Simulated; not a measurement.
# TeRb2Cl6, a composed functional: a self-consistent calculation at fixed positions

Program: an electronic-structure code (development build), plane waves with its own PAW datasets. The cell is strained, with displaced atoms. It was generated, and needn't be a real material.

## Input

Lengths are in Å, energies in eV and positions fractional. Keys for the starting density, mixing and convergence are left out.

```yaml
crystal:
  lattice:
    - [-0.006255, 5.099889, 5.090597]
    - [5.100576, -0.00297, 5.087312]
    - [5.106633, 5.10266, -0.009026]
  atoms:
    - { symbol: Te, position: [0.030244, 0.006916, 0.998764] }
    - { symbol: Rb, position: [0.200851, 0.239935, 0.286004] }
    - { symbol: Rb, position: [0.743129, 0.748019, 0.766] }
    - { symbol: Cl, position: [0.751119, 0.280948, 0.229329] }
    - { symbol: Cl, position: [0.270242, 0.753144, 0.245003] }
    - { symbol: Cl, position: [0.219903, 0.758585, 0.777532] }
    - { symbol: Cl, position: [0.701786, 0.251741, 0.764867] }
    - { symbol: Cl, position: [0.236491, 0.263759, 0.796518] }
    - { symbol: Cl, position: [0.759833, 0.742423, 0.283118] }
kpoints:
  mp_grid: { grid: [2, 2, 2], shift: [0, 0, 0] }
magnetization:
  spin_polarized: false
scf:
  occupations: { method: fermi_dirac }
hamiltonian:
  pseudopotentials: { kind: paw }
  xc: { exchange: pbesol, correlation: pbesol, exx: { coeff: 0.062 } }
basis:
  ecutwfc: 420
```

## Result

The hybrid ran on the mesh above. Its free energy and density were then corrected to a 3×3×3 mesh, by adding the change that a PBEsol run showed between the two meshes.

- Free energy: -19735.0326 eV per cell, -2192.7814 eV per atom (its zero depends on the PAW datasets)
- Valence electrons: 76
- k-points at the start of the run: 8
- Spin: not polarised

Electrons near each atom are the smooth valence density's integral over a sphere (radii in Å: Te 1.40, Rb 1.40, Cl 1.28). The spheres may overlap, only waves up to 11 Å⁻¹ are summed, and the values aren't ionic charges.

| Atom | Electrons |
|---|---|
| Te 1 | 13.89 |
| Rb 2 | 7.44 |
| Rb 3 | 7.43 |
| Cl 4 | 6.18 |
| Cl 5 | 6.17 |
| Cl 6 | 6.21 |
| Cl 7 | 6.13 |
| Cl 8 | 6.23 |
| Cl 9 | 6.15 |

Long-wave Fourier components of the smooth valence density, as the integral over the cell of the density times exp(-iG·r), in electrons:

| h k l | d, Å | Re | Im |
|---|---|---|---|
| 0 0 1 | 5.897 | 15.5 | -0.02 |
| 1 0 0 | 5.893 | 14.4 | -1.94 |
| 0 1 0 | 5.888 | 12.1 | -0.51 |
| 1 1 1 | 5.883 | 9.19 | -2.80 |
| 0 1 1 | 5.107 | 10.5 | -0.67 |
| 1 0 1 | 5.103 | 10.2 | -4.97 |
| 1 1 0 | 5.093 | 10.3 | -5.15 |
| 1 0 -1 | 3.611 | 11.3 | -0.92 |
| 1 -1 0 | 3.610 | 12.0 | -2.66 |
| 1 1 2 | 3.610 | 10.6 | -7.10 |
| 0 1 -1 | 3.607 | 11.7 | -1.54 |
| 2 1 1 | 3.603 | 11.3 | -0.68 |
| 1 2 1 | 3.602 | 11.8 | 2.29 |
| 0 1 2 | 3.081 | 10.3 | -0.84 |

This state isn't known to be the ground state.
